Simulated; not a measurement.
# Si4Ce4, r2SCAN: a self-consistent calculation at fixed positions

Program: an electronic-structure code (development build), plane waves with its own PAW datasets. The cell is a slab in vacuum. It was generated, and needn't be a real material.

## Input

Lengths are in Å, energies in eV and positions fractional. Keys for the starting density, mixing and convergence are left out.

```yaml
crystal:
  lattice:
    - [8.329593, 0.0, 0.0]
    - [0.011963, -7.176551, 0.0]
    - [0.0, 0.0, 19.65138761]
  atoms:
    - { symbol: Si, position: [0.037066, 0.428706, 0.52324381] }
    - { symbol: Si, position: [0.456858, 0.929614, 0.52469731] }
    - { symbol: Si, position: [0.536619, 0.615698, 0.563405] }
    - { symbol: Si, position: [0.966268, 0.109797, 0.56746057] }
    - { symbol: Ce, position: [0.175457, 0.076034, 0.44271198] }
    - { symbol: Ce, position: [0.31599, 0.582007, 0.43253943] }
    - { symbol: Ce, position: [0.678965, 0.267535, 0.48349568] }
    - { symbol: Ce, position: [0.821607, 0.771737, 0.47699195] }
kpoints:
  mp_grid: { grid: [2, 3, 1], shift: [0.0, 0.5, 0.0] }
magnetization:
  spin_polarized: false
scf:
  occupations: { method: gaussian, width: 0.0187 }
  lower_state_search: standard
hamiltonian:
  pseudopotentials: { kind: paw }
  xc: r2scan
efield:
  axis: 3
  dipole_correction: true
  amplitude: 0.124
basis:
  ecutwfc: 500
```

## Result

- Free energy: -28907.0684 eV per cell, -3613.3836 eV per atom (its zero depends on the PAW datasets)
- Energy extrapolated to zero smearing: -28907.0649 eV per cell
- Valence electrons: 64
- k-points at the start of the run: 4
- Spin: not polarised

Electrons near each atom are the smooth valence density's integral over a sphere (radii in Å: Si 1.40, Ce 1.40). The spheres may overlap, only waves up to 11 Å⁻¹ are summed, and the values aren't ionic charges.

| Atom | Electrons |
|---|---|
| Si 1 | 3.02 |
| Si 2 | 3.06 |
| Si 3 | 2.98 |
| Si 4 | 2.99 |
| Ce 5 | 9.27 |
| Ce 6 | 9.24 |
| Ce 7 | 9.21 |
| Ce 8 | 9.22 |

Long-wave Fourier components of the smooth valence density, as its integral over the cell times exp(-iG·r), in electrons:

| h k l | d, Å | Re | Im |
|---|---|---|---|
| 0 0 1 | 19.651 | -59.6 | -7.38 |
| 0 0 2 | 9.826 | 47.9 | 12.9 |
| 1 0 0 | 8.330 | 0.64 | -0.29 |
| 1 0 1 | 7.669 | -5.58 | -0.87 |
| 1 0 -1 | 7.669 | 4.34 | -0.72 |
| 0 1 0 | 7.177 | 0.60 | 0.33 |
| 0 1 1 | 6.741 | 0.04 | 0.24 |
| 0 1 -1 | 6.741 | -1.44 | -0.58 |
| 0 0 3 | 6.551 | -32.9 | -15.8 |
| 1 0 2 | 6.354 | 8.84 | 3.88 |
| 1 0 -2 | 6.354 | -7.69 | 3.41 |
| 0 1 2 | 5.795 | -0.28 | -0.82 |
| 0 1 -2 | 5.795 | 2.20 | 0.33 |
| 1 1 0 | 5.441 | 6.87 | -1.75 |

This state isn't known to be the ground state.
